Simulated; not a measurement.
# EuGe2Si2, r2SCAN: a self-consistent calculation at fixed positions

Program: an electronic-structure code (development build), plane waves with its own PAW datasets. The cell is a known structure type with other elements put in, then strained and with its atoms displaced. It was generated, and needn't be a real material.

## Input

Lengths are in Å, energies in eV and positions fractional. Keys for the starting density, mixing and convergence are left out.

```yaml
crystal:
  lattice:
    - [2.076011, 3.627889, 0.069482]
    - [-2.105123, 3.644697, 0.07034]
    - [-0.00149, 0.140227, 7.317437]
  atoms:
    - { symbol: Eu, position: [0.968476, 0.070048, 0.991456], spin: 7.0 }
    - { symbol: Ge, position: [0.312166, 0.336494, 0.266697], spin: 0.0 }
    - { symbol: Ge, position: [0.714962, 0.626561, 0.720079], spin: 0.0 }
    - { symbol: Si, position: [0.304759, 0.339539, 0.643719], spin: 0.0 }
    - { symbol: Si, position: [0.665354, 0.670334, 0.368907], spin: 0.0 }
kpoints:
  mp_grid: { grid: [5, 5, 3], shift: [0.5, 0.5, 0.5] }
magnetization:
  spin_polarized: true
scf:
  occupations: { method: gaussian, width: 0.0386 }
  lower_state_search: "off"
hamiltonian:
  pseudopotentials: { kind: paw }
  xc: r2scan
basis:
  ecutwfc: 500
```

## Result

- Free energy: -18663.8601 eV per cell, -3732.7720 eV per atom (its zero depends on the PAW datasets)
- Energy extrapolated to zero smearing: -18663.8592 eV per cell
- Valence electrons: 53
- k-points at the start of the run: 38
- Spin: collinear
- Total spin moment of the cell: about 7.2 μB

Electrons near each atom are the smooth valence density's integral over a sphere (radii in Å: Eu 1.40, Ge 1.40, Si 1.40). The spheres may overlap, only waves up to 11 Å⁻¹ are summed, and the values aren't ionic charges. The spin moments are the program's own, from other spheres that don't overlap.

| Atom | Electrons | Spin moment, μB |
|---|---|---|
| Eu 1 | 14.84 | 6.77 |
| Ge 2 | 13.09 | -0.01 |
| Ge 3 | 13.27 | -0.01 |
| Si 4 | 3.33 | 0.01 |
| Si 5 | 3.23 | 0.00 |

Long-wave Fourier components of the smooth valence density, as its integral over the cell times exp(-iG·r), in electrons:

| h k l | d, Å | Re | Im |
|---|---|---|---|
| 0 0 1 | 7.313 | 7.08 | 0.84 |
| 0 0 2 | 3.657 | -9.76 | -0.45 |
| 0 1 0 | 3.637 | -4.54 | -6.33 |
| 1 1 0 | 3.634 | -3.08 | -3.19 |
| 1 0 0 | 3.612 | 3.23 | 2.63 |
| 1 1 1 | 3.305 | 27.9 | -0.68 |
| 0 1 1 | 3.282 | -1.70 | -6.40 |
| 1 0 1 | 3.263 | -5.73 | 3.55 |
| 0 1 -1 | 3.232 | 25.8 | -3.61 |
| 1 0 -1 | 3.214 | 28.9 | -1.19 |
| 1 1 -1 | 3.206 | -2.48 | -2.59 |
| 1 1 2 | 2.629 | 15.2 | -0.48 |
| 0 1 2 | 2.604 | 21.2 | 0.20 |
| 1 0 2 | 2.594 | 17.0 | 2.46 |

This state isn't known to be the ground state.
